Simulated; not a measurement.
# Ca8In4, PBE with spin-orbit coupling: a self-consistent calculation at fixed positions

Program: an electronic-structure code (development build), plane waves with its own PAW datasets. The cell is strained, with displaced atoms. It was generated, and needn't be a real material.

## Input

Lengths are in Å, energies in eV and positions fractional. Keys for the starting density, mixing and convergence are left out.

```yaml
crystal:
  lattice:
    - [7.229486, -0.029119, -0.011016]
    - [-0.021499, 5.337084, 0.011575]
    - [-0.015127, 0.021529, 9.880327]
  atoms:
    - { symbol: Ca, position: [0.001566, 0.206207, 0.707421] }
    - { symbol: Ca, position: [0.46768, 0.75574, 0.199957] }
    - { symbol: Ca, position: [0.547206, 0.250783, 0.808069] }
    - { symbol: Ca, position: [0.945632, 0.745266, 0.301082] }
    - { symbol: In, position: [0.244161, 0.241002, 0.410509] }
    - { symbol: In, position: [0.302197, 0.70523, 0.864689] }
    - { symbol: In, position: [0.753285, 0.239918, 0.092763] }
    - { symbol: In, position: [0.750779, 0.72342, 0.587109] }
    - { symbol: Ca, position: [0.173321, 0.263495, 0.063728] }
    - { symbol: Ca, position: [0.33819, 0.735194, 0.586237] }
    - { symbol: Ca, position: [0.723017, 0.263677, 0.415464] }
    - { symbol: Ca, position: [0.809811, 0.786821, 0.898516] }
kpoints:
  mp_grid: { grid: [3, 4, 2], shift: [0.0, 0.5, 0.5] }
magnetization:
  noncollinear: true
  spin_orbit: true
scf:
  occupations: { method: fermi_dirac, width: 0.0316 }
hamiltonian:
  pseudopotentials: { kind: paw_fr }
  xc: pbe
basis:
  ecutwfc: 420
```

## Result

- Free energy: -36937.3341 eV per cell, -3078.1112 eV per atom (its zero depends on the PAW datasets)
- Energy extrapolated to zero smearing: -36937.3219 eV per cell
- Valence electrons: 132
- k-points at the start of the run: 12
- Spin: spinor wavefunctions, with every site's spin moment under 0.01 μB

Electrons near each atom are the smooth valence density's integral over a sphere (radii in Å: Ca 1.40, In 1.40). The spheres may overlap, only waves up to 11 Å⁻¹ are summed, and the values aren't ionic charges.

| Atom | Electrons |
|---|---|
| Ca 1 | 8.39 |
| Ca 2 | 8.34 |
| Ca 3 | 8.44 |
| Ca 4 | 8.39 |
| In 5 | 11.43 |
| In 6 | 11.53 |
| In 7 | 11.51 |
| In 8 | 11.56 |
| Ca 9 | 8.40 |
| Ca 10 | 8.49 |
| Ca 11 | 8.46 |
| Ca 12 | 8.45 |

Long-wave Fourier components of the smooth valence density, as its integral over the cell times exp(-iG·r), in electrons:

| h k l | d, Å | Re | Im |
|---|---|---|---|
| 0 0 1 | 9.880 | -1.68 | 4.33 |
| 1 0 0 | 7.229 | -1.82 | 5.86 |
| 1 0 -1 | 5.843 | -3.18 | 3.56 |
| 1 0 1 | 5.826 | -0.10 | -3.16 |
| 0 1 0 | 5.337 | -1.63 | -0.44 |
| 0 0 2 | 4.940 | 2.38 | 3.96 |
| 0 1 1 | 4.704 | -9.31 | -4.39 |
| 0 1 -1 | 4.687 | 11.7 | -3.24 |
| 1 -1 0 | 4.310 | 2.57 | 10.1 |
| 1 1 0 | 4.277 | 3.84 | -4.22 |
| 1 0 -2 | 4.085 | -8.88 | 1.92 |
| 1 0 2 | 4.073 | 10.1 | 0.50 |
| 1 -1 -1 | 3.958 | -6.02 | 5.25 |
| 1 -1 1 | 3.943 | -13.8 | 7.33 |

This state isn't known to be the ground state.
